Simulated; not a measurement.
# Cr2P2, PBE: a self-consistent calculation at fixed positions

Program: an electronic-structure code (development build), plane waves with its own PAW datasets. The cell is a known structure type with other elements put in, at an estimated volume. It was generated, and needn't be a real material.

## Input

Lengths are in Å, energies in eV and positions fractional. Keys for the starting density, mixing and convergence are left out.

```yaml
crystal:
  lattice:
    - [2.5152439, 2.5152439, 0.0]
    - [-2.5152439, 2.5152439, 0.0]
    - [0.0, 0.0, 5.0304878]
  atoms:
    - { symbol: Cr, position: [0.0, 0.0, 0.0], spin: 3.0 }
    - { symbol: Cr, position: [0.5, 0.5, 0.5], spin: 3.0 }
    - { symbol: P, position: [0.0, 0.0, 0.5] }
    - { symbol: P, position: [0.5, 0.5, 0.0] }
kpoints:
  mp_grid: { grid: [5, 5, 4], shift: [0.5, 0.5, 0.0] }
magnetization:
  spin_polarized: true
scf:
  occupations: { method: fermi_dirac }
hamiltonian:
  pseudopotentials: { kind: paw }
  xc: pbe
basis:
  ecutwfc: 420
```

## Result

- Free energy: -8267.5046 eV per cell, -2066.8762 eV per atom (its zero depends on the PAW datasets)
- Energy extrapolated to zero smearing: -8267.4655 eV per cell
- Valence electrons: 38
- k-points at the start of the run: 18
- Spin: collinear
- Total spin moment of the cell: about 5.8 μB

Electrons near each atom are the smooth valence density's integral over a sphere (radii in Å: Cr 1.40, P 1.39). The spheres may overlap, only waves up to 11 Å⁻¹ are summed, and the values aren't ionic charges. The spin moments are the program's own, from other spheres that don't overlap.

| Atom | Electrons | Spin moment, μB |
|---|---|---|
| Cr 1 | 13.27 | 2.81 |
| Cr 2 | 13.27 | 2.81 |
| P 3 | 4.66 | -0.16 |
| P 4 | 4.66 | -0.16 |

Long-wave Fourier components of the smooth valence density, as the integral over the cell of the density times exp(-iG·r), in electrons:

| h k l | d, Å | Re | Im |
|---|---|---|---|
| 0 1 1 | 2.904 | 15.0 | 0.00 |
| 0 1 -1 | 2.904 | 15.0 | 0.00 |
| 1 0 1 | 2.904 | 15.0 | 0.00 |
| 1 0 -1 | 2.904 | 15.0 | 0.00 |
| 0 0 2 | 2.515 | 18.6 | 0.00 |
| 1 1 0 | 2.515 | 18.6 | 0.00 |
| 1 -1 0 | 2.515 | 18.6 | 0.00 |
| 0 2 0 | 1.778 | 11.7 | 0.00 |
| 1 1 2 | 1.778 | 11.7 | 0.00 |
| 1 1 -2 | 1.778 | 11.7 | 0.00 |
| 1 -1 2 | 1.778 | 11.7 | 0.00 |
| 1 -1 -2 | 1.778 | 11.7 | 0.00 |
| 2 0 0 | 1.778 | 11.7 | 0.00 |
| 0 1 3 | 1.517 | 9.60 | 0.00 |

This state isn't known to be the ground state.
